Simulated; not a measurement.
# F2Se2La2, a composed functional: a self-consistent calculation at fixed positions

Program: an electronic-structure code (development build), plane waves with its own PAW datasets. The cell is a known structure type with other elements put in, then strained and with its atoms displaced. It was generated, and needn't be a real material.

## Input

Lengths are in Å, energies in eV and positions fractional. Keys for the starting density, mixing and convergence are left out.

```yaml
crystal:
  lattice:
    - [4.183737, 0.007938, -0.013352]
    - [0.007938, 4.091074, 0.042062]
    - [-0.023341, 0.07353, 7.098956]
  atoms:
    - { symbol: F, position: [0.706182, 0.204759, 0.974732] }
    - { symbol: F, position: [0.256584, 0.832739, 0.984118] }
    - { symbol: Se, position: [0.252876, 0.323844, 0.637412] }
    - { symbol: Se, position: [0.774909, 0.735379, 0.365619] }
    - { symbol: La, position: [0.268979, 0.228593, 0.240679] }
    - { symbol: La, position: [0.79679, 0.685504, 0.715703] }
kpoints:
  mp_grid: { grid: [3, 3, 2], shift: [0, 0, 0] }
magnetization:
  spin_polarized: false
scf:
  occupations: { method: fermi_dirac, width: 0.0667 }
hamiltonian:
  pseudopotentials: { kind: paw }
  xc: { exchange: pbe, correlation: pbe, exx: { coeff: 0.097 } }
basis:
  ecutwfc: 420
```

## Result

The hybrid ran on the mesh above. Its free energy and density were then corrected to a 4×5×3 mesh, by adding the change that a PBE run showed between the two meshes.

- Free energy: -25068.1010 eV per cell, -4178.0168 eV per atom (its zero depends on the PAW datasets)
- Valence electrons: 68
- k-points at the start of the run: 10
- Spin: not polarised

Electrons near each atom are the smooth valence density's integral over a sphere (radii in Å: F 0.96, Se 1.40, La 1.40). The spheres may overlap, only waves up to 11 Å⁻¹ are summed, and the values aren't ionic charges.

| Atom | Electrons |
|---|---|
| F 1 | 6.68 |
| F 2 | 6.69 |
| Se 3 | 15.42 |
| Se 4 | 15.39 |
| La 5 | 8.11 |
| La 6 | 8.43 |

Long-wave Fourier components of the smooth valence density, as the integral over the cell of the density times exp(-iG·r), in electrons:

| h k l | d, Å | Re | Im |
|---|---|---|---|
| 0 0 1 | 7.098 | -7.49 | 1.82 |
| 1 0 0 | 4.184 | 0.92 | -0.53 |
| 0 1 0 | 4.090 | -3.73 | 0.39 |
| 1 0 -1 | 3.615 | -11.3 | -1.95 |
| 1 0 1 | 3.594 | 4.57 | -1.45 |
| 0 1 1 | 3.576 | 17.4 | -8.28 |
| 0 0 2 | 3.549 | -1.40 | 0.34 |
| 0 1 -1 | 3.513 | 1.36 | 2.65 |
| 1 1 0 | 2.930 | -18.9 | 5.23 |
| 1 -1 0 | 2.919 | 16.5 | -3.88 |
| 1 1 1 | 2.719 | 19.1 | -1.58 |
| 1 -1 -1 | 2.718 | -19.0 | -0.77 |
| 1 0 -2 | 2.715 | 17.4 | -0.44 |
| 0 1 2 | 2.708 | -11.9 | 5.48 |

This state isn't known to be the ground state.
